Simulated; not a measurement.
# Sc2N2B2, a composed functional: a self-consistent calculation at fixed positions

Program: an electronic-structure code (development build), plane waves with its own PAW datasets. The cell is a known structure type with other elements put in, then strained and with its atoms displaced. It was generated, and needn't be a real material.

## Input

Lengths are in Å, energies in eV and positions fractional. Keys for the starting density, mixing and convergence are left out.

```yaml
crystal:
  lattice:
    - [3.593846, 0.031466, 0.008831]
    - [-1.769673, 3.090856, -0.006184]
    - [0.014263, -0.003299, 6.00571]
  atoms:
    - { symbol: Sc, position: [0.005041, 0.005036, 0.510459] }
    - { symbol: "N", position: [0.658876, 0.341583, 0.20945] }
    - { symbol: "N", position: [0.684077, 0.34104, 0.786939] }
    - { symbol: Sc, position: [0.974248, 0.996436, 0.975125] }
    - { symbol: B, position: [0.310715, 0.644776, 0.29477] }
    - { symbol: B, position: [0.327525, 0.662741, 0.69636] }
kpoints:
  mp_grid: { grid: [4, 4, 2], shift: [0, 0, 0] }
magnetization:
  spin_polarized: false
scf:
  occupations: { method: fermi_dirac }
hamiltonian:
  pseudopotentials: { kind: paw }
  xc: { preset: r2scan0, exx: 0.144 }
basis:
  ecutwfc: 500
```

## Result

The hybrid ran on the mesh above. Its free energy and density were then corrected to a 6×6×3 mesh, by adding the change that an r2SCAN run showed between the two meshes.

- Free energy: -5358.8628 eV per cell, -893.1438 eV per atom (its zero depends on the PAW datasets)
- Valence electrons: 38
- k-points at the start of the run: 20
- Spin: not polarised

Electrons near each atom are the smooth valence density's integral over a sphere (radii in Å: Sc 1.40, N 1.02, B 1.15). The spheres may overlap, only waves up to 11 Å⁻¹ are summed, and the values aren't ionic charges.

| Atom | Electrons |
|---|---|
| Sc 1 | 9.81 |
| N 2 | 4.59 |
| N 3 | 4.68 |
| Sc 4 | 9.62 |
| B 5 | 2.48 |
| B 6 | 2.62 |

Long-wave Fourier components of the smooth valence density, as its integral over the cell times exp(-iG·r), in electrons:

| h k l | d, Å | Re | Im |
|---|---|---|---|
| 0 0 1 | 6.006 | 0.61 | 2.07 |
| 1 0 0 | 3.134 | 8.46 | 4.40 |
| 0 1 0 | 3.106 | 7.57 | -3.60 |
| 1 -1 0 | 3.087 | 8.05 | -2.74 |
| 0 0 2 | 3.003 | 4.23 | 0.87 |
| 1 0 1 | 2.783 | -1.02 | 4.70 |
| 1 0 -1 | 2.775 | -0.16 | 1.50 |
| 0 1 -1 | 2.760 | -0.44 | -2.87 |
| 0 1 1 | 2.758 | -0.58 | -0.11 |
| 1 -1 1 | 2.751 | -0.88 | -0.24 |
| 1 -1 -1 | 2.740 | -0.14 | -1.93 |
| 1 0 2 | 2.172 | 10.7 | -1.16 |
| 1 0 -2 | 2.164 | 11.2 | -3.21 |
| 0 1 -2 | 2.160 | 11.4 | 1.79 |

This state isn't known to be the ground state.
